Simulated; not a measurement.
# TmP, a composed functional: a self-consistent calculation at fixed positions

Program: an electronic-structure code (development build), plane waves with its own PAW datasets. The cell is a known structure type with other elements put in, at an estimated volume. It was generated, and needn't be a real material.

## Input

Lengths are in Å, energies in eV and positions fractional. Keys for the starting density, mixing and convergence are left out.

```yaml
crystal:
  lattice:
    - [0.0, 2.754149, 2.754149]
    - [2.754149, 0.0, 2.754149]
    - [2.754149, 2.754149, 0.0]
  atoms:
    - { symbol: Tm, position: [0.0, 0.0, 0.0] }
    - { symbol: P, position: [0.5, 0.5, 0.5] }
kpoints:
  mp_grid: { grid: [3, 3, 3], shift: [0, 0, 0] }
magnetization:
  spin_polarized: false
scf:
  occupations: { method: fermi_dirac }
hamiltonian:
  pseudopotentials: { kind: paw }
  xc: { exchange: pbesol, correlation: pbesol, exx: { coeff: 0.304 } }
basis:
  ecutwfc: 420
```

## Result

The hybrid ran on the mesh above. Its free energy and density were then corrected to a 6×6×6 mesh, by adding the change that a PBEsol run showed between the two meshes.

- Free energy: -13578.8180 eV per cell, -6789.4090 eV per atom (its zero depends on the PAW datasets)
- Valence electrons: 28
- Spin: not polarised

Electrons near each atom are the smooth valence density's integral over a sphere (radii in Å: Tm 1.40, P 1.39). The spheres may overlap, only waves up to 11 Å⁻¹ are summed, and the values aren't ionic charges.

| Atom | Electrons |
|---|---|
| Tm 1 | 20.76 |
| P 2 | 4.70 |

Long-wave Fourier components of the smooth valence density, as its integral over the cell times exp(-iG·r), in electrons:

| h k l | d, Å | Re | Im |
|---|---|---|---|
| 0 0 1 | 3.180 | 14.0 | 0.00 |
| 0 1 0 | 3.180 | 14.0 | 0.00 |
| 1 0 0 | 3.180 | 14.0 | 0.00 |
| 1 1 1 | 3.180 | 14.0 | 0.00 |
| 0 1 1 | 2.754 | 16.2 | 0.00 |
| 1 0 1 | 2.754 | 16.3 | 0.00 |
| 1 1 0 | 2.754 | 16.2 | 0.00 |
| 0 1 -1 | 1.948 | 11.4 | 0.00 |
| 1 0 -1 | 1.948 | 11.4 | 0.00 |
| 1 1 2 | 1.948 | 11.4 | 0.00 |
| 1 2 1 | 1.948 | 11.4 | 0.00 |
| 1 -1 0 | 1.948 | 11.3 | 0.00 |
| 2 1 1 | 1.948 | 11.3 | 0.00 |
| 0 1 2 | 1.661 | 9.41 | 0.00 |

A later search on this cell and these settings reached a state 308 meV per atom lower, so the state above isn't the ground state.
